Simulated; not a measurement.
# YNb6Sn6, a composed functional: a self-consistent calculation at fixed positions

Program: an electronic-structure code (development build), plane waves with its own PAW datasets. The cell matches entry 4328405 of the Crystallography Open Database, at 1.013 times its volume per atom.

## Input

Lengths are in Å, energies in eV and positions fractional. Keys for the starting density, mixing and convergence are left out.

```yaml
crystal:
  lattice:
    - [2.887159, 5.000704, 0.0]
    - [-2.887159, 5.000704, 0.0]
    - [0.0, 0.0, 9.540812]
  atoms:
    - { symbol: "Y", position: [0.0, 0.0, 0.5] }
    - { symbol: Nb, position: [0.5, 0.5, 0.25074] }
    - { symbol: Nb, position: [0.5, 0.0, 0.25074] }
    - { symbol: Nb, position: [0.0, 0.5, 0.25074] }
    - { symbol: Nb, position: [0.0, 0.5, 0.74926] }
    - { symbol: Nb, position: [0.5, 0.0, 0.74926] }
    - { symbol: Nb, position: [0.5, 0.5, 0.74926] }
    - { symbol: Sn, position: [0.0, 0.0, 0.17046] }
    - { symbol: Sn, position: [0.0, 0.0, 0.82954] }
    - { symbol: Sn, position: [0.6667, 0.6666, 0.0] }
    - { symbol: Sn, position: [0.3334, 0.3333, 0.0] }
    - { symbol: Sn, position: [0.6667, 0.6666, 0.5] }
    - { symbol: Sn, position: [0.3334, 0.3333, 0.5] }
kpoints:
  mp_grid: { grid: [4, 4, 2], shift: [0.0, 0.0, 0.0] }
magnetization:
  spin_polarized: false
scf:
  occupations: { method: methfessel_paxton, width: 0.0342 }
  lower_state_search: "off"
hamiltonian:
  pseudopotentials: { kind: paw }
  xc: { exchange: r2scan, correlation: pbesol }
basis:
  ecutwfc: 500
```

## Result

- Free energy: -67581.4181 eV per cell, -5198.5706 eV per atom (its zero depends on the PAW datasets)
- Energy extrapolated to zero smearing: -67581.4179 eV per cell
- Valence electrons: 173
- k-points at the start of the run: 14
- Spin: not polarised

Electrons near each atom are the smooth valence density's integral over a sphere (radii in Å: Y 1.40, Nb 1.40, Sn 1.40). The spheres may overlap, only waves up to 11 Å⁻¹ are summed, and the values aren't ionic charges.

| Atom | Electrons |
|---|---|
| Y 1 | 8.80 |
| Nb 2 | 11.37 |
| Nb 3 | 11.37 |
| Nb 4 | 11.37 |
| Nb 5 | 11.37 |
| Nb 6 | 11.37 |
| Nb 7 | 11.37 |
| Sn 8 | 12.38 |
| Sn 9 | 12.38 |
| Sn 10 | 12.42 |
| Sn 11 | 12.42 |
| Sn 12 | 12.52 |
| Sn 13 | 12.52 |

Long-wave Fourier components of the smooth valence density, as its integral over the cell times exp(-iG·r), in electrons:

| h k l | d, Å | Re | Im |
|---|---|---|---|
| 0 0 1 | 9.541 | 2.22 | 0.00 |
| 0 1 0 | 5.001 | -12.1 | -0.01 |
| 1 0 0 | 5.001 | -12.1 | 0.01 |
| 1 1 0 | 5.001 | -12.0 | 0.00 |
| 0 0 2 | 4.770 | -19.3 | 0.00 |
| 0 1 1 | 4.429 | 2.85 | 0.00 |
| 0 1 -1 | 4.429 | 2.85 | 0.00 |
| 1 0 1 | 4.429 | 2.85 | 0.00 |
| 1 0 -1 | 4.429 | 2.85 | 0.00 |
| 1 1 1 | 4.429 | 2.85 | 0.00 |
| 1 1 -1 | 4.429 | 2.85 | 0.00 |
| 0 1 2 | 3.452 | -6.48 | -0.01 |
| 0 1 -2 | 3.452 | -6.48 | -0.01 |
| 1 0 2 | 3.452 | -6.48 | 0.01 |

This state isn't known to be the ground state.
